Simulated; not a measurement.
# ONSiBC4H8, PBE: a self-consistent calculation at fixed positions

Program: an electronic-structure code (development build), plane waves with its own PAW datasets. The system is an isolated atom, molecule or cluster in a periodic box.

## Input

Lengths are in Å, energies in eV and positions fractional. Keys for the starting density, mixing and convergence are left out.

```yaml
crystal:
  lattice:
    - [14.854804, 0.0, 0.0]
    - [0.0, 16.576364, 0.0]
    - [0.0, 0.0, 16.455533]
  atoms:
    - { symbol: O, position: [0.580386239, 0.468743503, 0.645408968] }
    - { symbol: "N", position: [0.612925584, 0.494088227, 0.576259441] }
    - { symbol: Si, position: [0.555123514, 0.44835404, 0.494175185] }
    - { symbol: B, position: [0.588112723, 0.461455566, 0.392392914] }
    - { symbol: C, position: [0.592255275, 0.582524349, 0.567649628] }
    - { symbol: C, position: [0.511553476, 0.61197484, 0.589973024] }
    - { symbol: C, position: [0.461412335, 0.372417422, 0.512871361] }
    - { symbol: C, position: [0.410621088, 0.388834917, 0.575515533] }
    - { symbol: H, position: [0.629090124, 0.458496054, 0.675323307] }
    - { symbol: H, position: [0.608681424, 0.478008533, 0.324676693] }
    - { symbol: H, position: [0.640336669, 0.621163541, 0.540825532] }
    - { symbol: H, position: [0.502581753, 0.677689986, 0.580065867] }
    - { symbol: H, position: [0.462107054, 0.572512818, 0.610054358] }
    - { symbol: H, position: [0.453943687, 0.322310014, 0.472995542] }
    - { symbol: H, position: [0.414389699, 0.435761157, 0.611509607] }
    - { symbol: H, position: [0.359663331, 0.342873434, 0.58588328] }
kpoints:
  mp_grid: { grid: [1, 1, 1], shift: [0.0, 0.0, 0.0] }
magnetization:
  spin_polarized: false
scf:
  occupations: { method: fixed }
  lower_state_search: "off"
hamiltonian:
  pseudopotentials: { kind: paw }
  xc: pbe
basis:
  ecutwfc: 420
```

## Result

- Free energy: -2865.7003 eV per cell, -179.1063 eV per atom (its zero depends on the PAW datasets)
- Valence electrons: 42
- k-points at the start of the run: 1
- Spin: not polarised

Electrons near each atom are the smooth valence density's integral over a sphere (radii in Å: O 0.95, N 1.02, Si 1.40, B 1.15, C 1.06, H 0.66). The spheres may overlap, only waves up to 11 Å⁻¹ are summed, and the values aren't ionic charges.

| Atom | Electrons |
|---|---|
| O 1 | 6.20 |
| N 2 | 5.66 |
| Si 3 | 4.37 |
| B 4 | 2.87 |
| C 5 | 4.63 |
| C 6 | 4.59 |
| C 7 | 4.53 |
| C 8 | 4.75 |
| H 9 | 1.28 |
| H 10 | 0.77 |
| H 11 | 0.91 |
| H 12 | 0.84 |
| H 13 | 0.93 |
| H 14 | 0.89 |
| H 15 | 1.02 |
| H 16 | 0.88 |

Long-wave Fourier components of the smooth valence density, as its integral over the cell times exp(-iG·r), in electrons:

| h k l | d, Å | Re | Im |
|---|---|---|---|
| 0 1 0 | 16.576 | -35.2 | -4.63 |
| 0 0 1 | 16.456 | -34.4 | 13.1 |
| 1 0 0 | 14.855 | -35.6 | 8.62 |
| 0 1 1 | 11.678 | 28.0 | -7.03 |
| 0 1 -1 | 11.678 | 29.0 | 15.1 |
| 1 1 0 | 11.063 | 26.8 | -5.25 |
| 1 -1 0 | 11.063 | 32.6 | -12.7 |
| 1 0 1 | 11.027 | 27.2 | -17.3 |
| 1 0 -1 | 11.027 | 31.5 | 4.85 |
| 1 1 1 | 9.181 | -18.1 | 11.3 |
| 1 1 -1 | 9.181 | -24.2 | -4.73 |
| 1 -1 1 | 9.181 | -25.4 | 20.6 |
| 1 -1 -1 | 9.181 | -28.6 | -0.77 |
| 0 2 0 | 8.288 | 19.6 | 6.95 |

This state isn't known to be the ground state.
